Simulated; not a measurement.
# NaScTe2, a composed functional: a self-consistent calculation at fixed positions

Program: an electronic-structure code (development build), plane waves with its own PAW datasets. The cell is strained, with displaced atoms. It was generated, and needn't be a real material.

## Input

Lengths are in Å, energies in eV and positions fractional. Keys for the starting density, mixing and convergence are left out.

```yaml
crystal:
  lattice:
    - [4.135902, -0.00839, -0.03175]
    - [-2.075217, 3.590303, -0.024353]
    - [-2.126865, 1.116915, 7.429376]
  atoms:
    - { symbol: Na, position: [0.981514, 0.950563, 0.044627] }
    - { symbol: Sc, position: [0.558245, 0.526083, 0.484468] }
    - { symbol: Te, position: [0.219059, 0.748636, 0.738504] }
    - { symbol: Te, position: [0.760965, 0.246339, 0.252526] }
kpoints:
  mp_grid: { grid: [3, 3, 2], shift: [0, 0, 0] }
magnetization:
  spin_polarized: false
scf:
  occupations: { method: fermi_dirac, width: 0.0202 }
hamiltonian:
  pseudopotentials: { kind: paw }
  xc:
    exchange: pbe
    correlation: pbe
    exx: { coeff: 0.187, omega: 0.146 }
basis:
  ecutwfc: 420
```

## Result

The hybrid ran on the mesh above. Its free energy and density were then corrected to a 5×5×3 mesh, by adding the change that a PBE run showed between the two meshes.

- Free energy: -17593.6620 eV per cell, -4398.4155 eV per atom (its zero depends on the PAW datasets)
- Valence electrons: 52
- k-points at the start of the run: 10
- Spin: not polarised

Electrons near each atom are the smooth valence density's integral over a sphere (radii in Å: Na 1.40, Sc 1.40, Te 1.40). The spheres may overlap, only waves up to 11 Å⁻¹ are summed, and the values aren't ionic charges.

| Atom | Electrons |
|---|---|
| Na 1 | 8.37 |
| Sc 2 | 9.33 |
| Te 3 | 14.19 |
| Te 4 | 14.32 |

Long-wave Fourier components of the smooth valence density, as its integral over the cell times exp(-iG·r), in electrons:

| h k l | d, Å | Re | Im |
|---|---|---|---|
| 0 0 1 | 7.425 | -2.93 | -3.25 |
| 0 0 2 | 3.712 | -8.98 | -3.70 |
| 0 1 0 | 3.552 | -0.09 | 3.30 |
| 1 -1 -1 | 3.545 | -1.75 | 2.64 |
| 1 0 0 | 3.517 | 3.28 | 3.55 |
| 1 0 -1 | 3.429 | -8.38 | -1.13 |
| 1 -1 0 | 3.414 | -7.18 | -3.74 |
| 0 1 1 | 3.391 | -7.06 | -1.18 |
| 0 1 -1 | 3.046 | 30.7 | 1.86 |
| 1 -1 -2 | 3.020 | 30.9 | -0.22 |
| 1 0 1 | 2.976 | 30.7 | -1.04 |
| 1 0 -2 | 2.822 | -0.70 | 7.24 |
| 1 -1 1 | 2.792 | 3.16 | -2.04 |
| 0 1 2 | 2.763 | 1.88 | -1.62 |

This state isn't known to be the ground state.
